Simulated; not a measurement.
# NiO6TeBa2, PBE: a self-consistent calculation at fixed positions

Program: an electronic-structure code (development build), plane waves with its own PAW datasets. The cell is a known structure type with other elements put in, at an estimated volume. It was generated, and needn't be a real material.

## Input

Lengths are in Å, energies in eV and positions fractional. Keys for the starting density, mixing and convergence are left out.

```yaml
crystal:
  lattice:
    - [0.0, 5.494862, 0.0]
    - [5.494862, 0.0, 0.0]
    - [2.747431, 2.747431, -4.247526]
  atoms:
    - { symbol: Ni, position: [0.0, 0.0, 0.0] }
    - { symbol: O, position: [0.244, 0.263, 0.0] }
    - { symbol: O, position: [0.263, 0.756, 0.0] }
    - { symbol: O, position: [0.756, 0.737, 0.0] }
    - { symbol: O, position: [0.737, 0.244, 0.0] }
    - { symbol: Te, position: [0.5, 0.5, 0.0] }
    - { symbol: O, position: [0.281, 0.281, 0.438] }
    - { symbol: O, position: [0.719, 0.719, 0.562] }
    - { symbol: Ba, position: [0.75, 0.25, 0.5] }
    - { symbol: Ba, position: [0.25, 0.75, 0.5] }
kpoints:
  mp_grid: { grid: [4, 4, 4], shift: [0.0, 0.0, 0.5] }
magnetization:
  spin_polarized: false
scf:
  occupations: { method: cold, width: 0.0383 }
  lower_state_search: "off"
hamiltonian:
  pseudopotentials: { kind: paw }
  xc: pbe
basis:
  ecutwfc: 420
```

## Result

- Free energy: -28125.2047 eV per cell, -2812.5205 eV per atom (its zero depends on the PAW datasets)
- Energy extrapolated to zero smearing: -28125.2050 eV per cell
- Valence electrons: 90
- k-points at the start of the run: 12
- Spin: not polarised

Electrons near each atom are the smooth valence density's integral over a sphere (radii in Å: Ni 1.38, O 0.95, Te 1.40, Ba 1.40). The spheres may overlap, only waves up to 11 Å⁻¹ are summed, and the values aren't ionic charges.

| Atom | Electrons |
|---|---|
| Ni 1 | 17.78 |
| O 2 | 5.77 |
| O 3 | 5.77 |
| O 4 | 5.77 |
| O 5 | 5.77 |
| Te 6 | 15.71 |
| O 7 | 5.78 |
| O 8 | 5.78 |
| Ba 9 | 7.46 |
| Ba 10 | 7.46 |

Long-wave Fourier components of the smooth valence density, as the integral over the cell of the density times exp(-iG·r), in electrons:

| h k l | d, Å | Re | Im |
|---|---|---|---|
| 0 1 0 | 4.614 | 1.01 | 0.00 |
| 0 1 1 | 4.614 | 1.01 | 0.00 |
| 1 0 0 | 4.614 | 1.01 | 0.00 |
| 1 0 1 | 4.614 | 1.01 | 0.00 |
| 0 0 1 | 4.247 | 26.9 | 0.00 |
| 1 1 1 | 3.885 | 25.8 | 0.00 |
| 1 -1 0 | 3.885 | 25.8 | 0.00 |
| 1 1 0 | 2.867 | 20.1 | 0.00 |
| 1 1 2 | 2.867 | 20.1 | 0.00 |
| 1 -1 1 | 2.867 | 20.1 | 0.00 |
| 1 -1 -1 | 2.867 | 20.1 | 0.00 |
| 0 2 1 | 2.747 | 18.8 | 0.00 |
| 2 0 1 | 2.747 | 18.8 | 0.00 |
| 0 1 2 | 2.517 | 8.51 | 0.00 |

This state isn't known to be the ground state. Spin polarisation was switched off, and a magnetic state may lie much lower.
